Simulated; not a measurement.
# Si4Zr2, a composed functional: a self-consistent calculation at fixed positions

Program: an electronic-structure code (development build), plane waves with its own PAW datasets. The cell is disordered. It was generated, and needn't be a real material.

## Input

Lengths are in Å, energies in eV and positions fractional. Keys for the starting density, mixing and convergence are left out.

```yaml
crystal:
  lattice:
    - [4.02082, 0.230907, -0.95022]
    - [0.797126, 5.31735, 0.363235]
    - [0.353516, 0.157467, 5.181004]
  atoms:
    - { symbol: Si, position: [0.397989, 0.748852, 0.9693] }
    - { symbol: Si, position: [0.119746, 0.022127, 0.440596] }
    - { symbol: Zr, position: [0.283578, 0.503523, 0.440288] }
    - { symbol: Zr, position: [0.920227, 0.221679, 0.864865] }
    - { symbol: Si, position: [0.758361, 0.783502, 0.625491] }
    - { symbol: Si, position: [0.56068, 0.080832, 0.232832] }
kpoints:
  mp_grid: { grid: [5, 4, 4], shift: [0.5, 0.5, 0.5] }
magnetization:
  spin_polarized: false
scf:
  occupations: { method: fermi_dirac }
  lower_state_search: "off"
hamiltonian:
  pseudopotentials: { kind: paw }
  xc: { exchange: { b88: 0.37, slater: 0.63 }, correlation: pbe }
basis:
  ecutwfc: 420
```

## Result

- Free energy: -10631.6494 eV per cell, -1771.9416 eV per atom (its zero depends on the PAW datasets)
- Energy extrapolated to zero smearing: -10631.5785 eV per cell
- Valence electrons: 40
- k-points at the start of the run: 40
- Spin: not polarised

Electrons near each atom are the smooth valence density's integral over a sphere (radii in Å: Si 1.40, Zr 1.40). The spheres may overlap, only waves up to 11 Å⁻¹ are summed, and the values aren't ionic charges.

| Atom | Electrons |
|---|---|
| Si 1 | 3.21 |
| Si 2 | 3.77 |
| Zr 3 | 10.08 |
| Zr 4 | 10.02 |
| Si 5 | 3.58 |
| Si 6 | 3.71 |

Long-wave Fourier components of the smooth valence density, as its integral over the cell times exp(-iG·r), in electrons:

| h k l | d, Å | Re | Im |
|---|---|---|---|
| 0 1 0 | 5.245 | -2.11 | -5.33 |
| 0 0 1 | 5.076 | -3.91 | 2.32 |
| 1 0 0 | 3.998 | 3.37 | -3.73 |
| 0 1 1 | 3.935 | 9.29 | -2.63 |
| 1 1 0 | 3.548 | 5.49 | 0.56 |
| 1 0 -1 | 3.468 | 8.49 | 1.61 |
| 0 1 -1 | 3.415 | 2.66 | -5.79 |
| 1 1 -1 | 3.007 | -4.18 | -10.5 |
| 1 -1 0 | 2.906 | -0.40 | 11.1 |
| 1 0 1 | 2.891 | -1.64 | 11.0 |
| 1 1 1 | 2.818 | 7.10 | -5.90 |
| 1 -1 -1 | 2.791 | -1.42 | 0.02 |
| 0 2 0 | 2.622 | 0.03 | -2.51 |
| 0 0 2 | 2.538 | 3.27 | 7.70 |

This state isn't known to be the ground state.
